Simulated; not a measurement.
# HgAg2I4, HSE06: a self-consistent calculation at fixed positions

Program: an electronic-structure code (development build), plane waves with its own PAW datasets. The cell is strained, with displaced atoms. It was generated, and needn't be a real material.

## Input

Lengths are in Å, energies in eV and positions fractional. Keys for the starting density, mixing and convergence are left out.

```yaml
crystal:
  lattice:
    - [-0.105416, 6.230327, 0.091892]
    - [6.468744, -0.105416, 0.038008]
    - [3.143659, 2.97057, -6.424516]
  atoms:
    - { symbol: Hg, position: [0.021878, 0.003448, 0.983259] }
    - { symbol: Ag, position: [0.485529, 0.492536, 0.000885] }
    - { symbol: I, position: [0.330679, 0.365928, 0.753216] }
    - { symbol: I, position: [0.630391, 0.081772, 0.257662] }
    - { symbol: I, position: [0.947309, 0.915908, 0.655534] }
    - { symbol: I, position: [0.195197, 0.603021, 0.280018] }
    - { symbol: Ag, position: [0.772282, 0.319855, 0.496519] }
kpoints:
  mp_grid: { grid: [2, 2, 2], shift: [0, 0, 0] }
magnetization:
  spin_polarized: false
scf:
  occupations: { method: fermi_dirac }
hamiltonian:
  pseudopotentials: { kind: paw }
  xc: hse06
basis:
  ecutwfc: 420
```

## Result

The hybrid ran on the mesh above. Its free energy and density were then corrected to a 3×3×3 mesh, by adding the change that a PBE run showed between the two meshes.

- Free energy: -59076.2117 eV per cell, -8439.4588 eV per atom (its zero depends on the PAW datasets)
- Valence electrons: 126
- k-points at the start of the run: 8
- Spin: not polarised

Electrons near each atom are the smooth valence density's integral over a sphere (radii in Å: Hg 1.40, Ag 1.40, I 1.40). The spheres may overlap, only waves up to 11 Å⁻¹ are summed, and the values aren't ionic charges.

| Atom | Electrons |
|---|---|
| Hg 1 | 18.55 |
| Ag 2 | 17.97 |
| I 3 | 15.19 |
| I 4 | 15.08 |
| I 5 | 15.07 |
| I 6 | 15.14 |
| Ag 7 | 17.98 |

Long-wave Fourier components of the smooth valence density, as its integral over the cell times exp(-iG·r), in electrons:

| h k l | d, Å | Re | Im |
|---|---|---|---|
| 0 0 1 | 6.487 | 6.06 | -0.92 |
| 0 1 0 | 5.816 | -2.62 | -18.2 |
| 0 1 1 | 5.758 | 7.73 | 9.98 |
| 1 0 0 | 5.678 | 4.42 | 1.73 |
| 1 0 1 | 5.550 | -3.83 | -9.98 |
| 1 -1 0 | 4.562 | 18.6 | 5.84 |
| 1 1 1 | 4.412 | 16.8 | 3.20 |
| 1 -1 -1 | 3.754 | 29.3 | -41.1 |
| 1 -1 1 | 3.709 | 47.9 | 47.2 |
| 1 1 0 | 3.699 | 45.0 | 34.8 |
| 0 1 -1 | 3.616 | -3.28 | 5.96 |
| 1 0 -1 | 3.602 | -14.0 | -27.0 |
| 1 1 2 | 3.599 | 43.5 | -46.8 |
| 0 1 2 | 3.574 | 0.48 | -17.3 |

This state isn't known to be the ground state.
